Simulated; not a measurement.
# Fe2B2, PBE: a self-consistent calculation at fixed positions

Program: an electronic-structure code (development build), plane waves with its own PAW datasets. The cell is a known structure type with other elements put in, at an estimated volume. It was generated, and needn't be a real material.

## Input

Lengths are in Å, energies in eV and positions fractional. Keys for the starting density, mixing and convergence are left out.

```yaml
crystal:
  lattice:
    - [3.327644, 0.0, 0.0]
    - [0.0, 3.327644, 0.0]
    - [0.0, 0.0, 3.198826]
  atoms:
    - { symbol: Fe, position: [0.0, 0.5, 0.5], spin: 3.04, spin_axis: [0.88839, 0.1484, -0.43445] }
    - { symbol: Fe, position: [0.5, 0.0, 0.5], spin: 3.04, spin_axis: [-0.41057, 0.62665, -0.66238] }
    - { symbol: B, position: [0.0, 0.0, 0.0] }
    - { symbol: B, position: [0.5, 0.5, 0.0] }
kpoints:
  mp_grid: { grid: [5, 5, 6], shift: [0.5, 0.5, 0.0] }
magnetization:
  noncollinear: true
  spin_orbit: false
scf:
  occupations: { method: fermi_dirac, width: 0.0254 }
hamiltonian:
  pseudopotentials: { kind: paw }
  xc: pbe
basis:
  ecutwfc: 420
```

## Result

The moments were held by a constraint that the input above leaves out: spin_locking {"lock_directions": true}.

- Free energy: -9271.7497 eV per cell, -2317.9374 eV per atom (its zero depends on the PAW datasets)
- Energy extrapolated to zero smearing: -9271.7444 eV per cell
- Valence electrons: 38
- k-points at the start of the run: 24
- Spin: spinor wavefunctions
- Total spin moment of the cell: about (0.7, 1.1, -1.6) μB

Electrons near each atom are the smooth valence density's integral over a sphere (radii in Å: Fe 1.40, B 1.15). The spheres may overlap, only waves up to 11 Å⁻¹ are summed, and the values aren't ionic charges. The spin moments are the program's own, under a smooth weight round each atom that overlaps its neighbours', so an atom can show some of a neighbour's spin and they needn't add up to the total.

| Atom | Electrons | Spin moment (x, y, z), μB |
|---|---|---|
| Fe 1 | 16.39 | 1.28, 0.24, -0.66 |
| Fe 2 | 16.39 | -0.57, 0.92, -0.98 |
| B 3 | 2.75 | 0.01, 0.01, -0.02 |
| B 4 | 2.75 | 0.01, 0.01, -0.02 |

Long-wave Fourier components of the smooth valence density, as its integral over the cell times exp(-iG·r), in electrons:

| h k l | d, Å | Re | Im |
|---|---|---|---|
| 0 0 1 | 3.199 | -20.9 | 0.00 |
| 1 1 0 | 2.353 | -17.8 | 0.00 |
| 1 -1 0 | 2.353 | -17.8 | 0.00 |
| 1 1 1 | 1.895 | 16.5 | 0.00 |
| 1 1 -1 | 1.895 | 16.5 | 0.00 |
| 1 -1 1 | 1.895 | 16.5 | 0.00 |
| 1 -1 -1 | 1.895 | 16.5 | 0.00 |
| 0 2 0 | 1.664 | 13.8 | 0.00 |
| 2 0 0 | 1.664 | 13.8 | 0.00 |
| 0 0 2 | 1.599 | 13.0 | 0.00 |
| 0 2 1 | 1.476 | -11.5 | 0.00 |
| 0 2 -1 | 1.476 | -11.5 | 0.00 |
| 2 0 1 | 1.476 | -11.5 | 0.00 |
| 2 0 -1 | 1.476 | -11.5 | 0.00 |
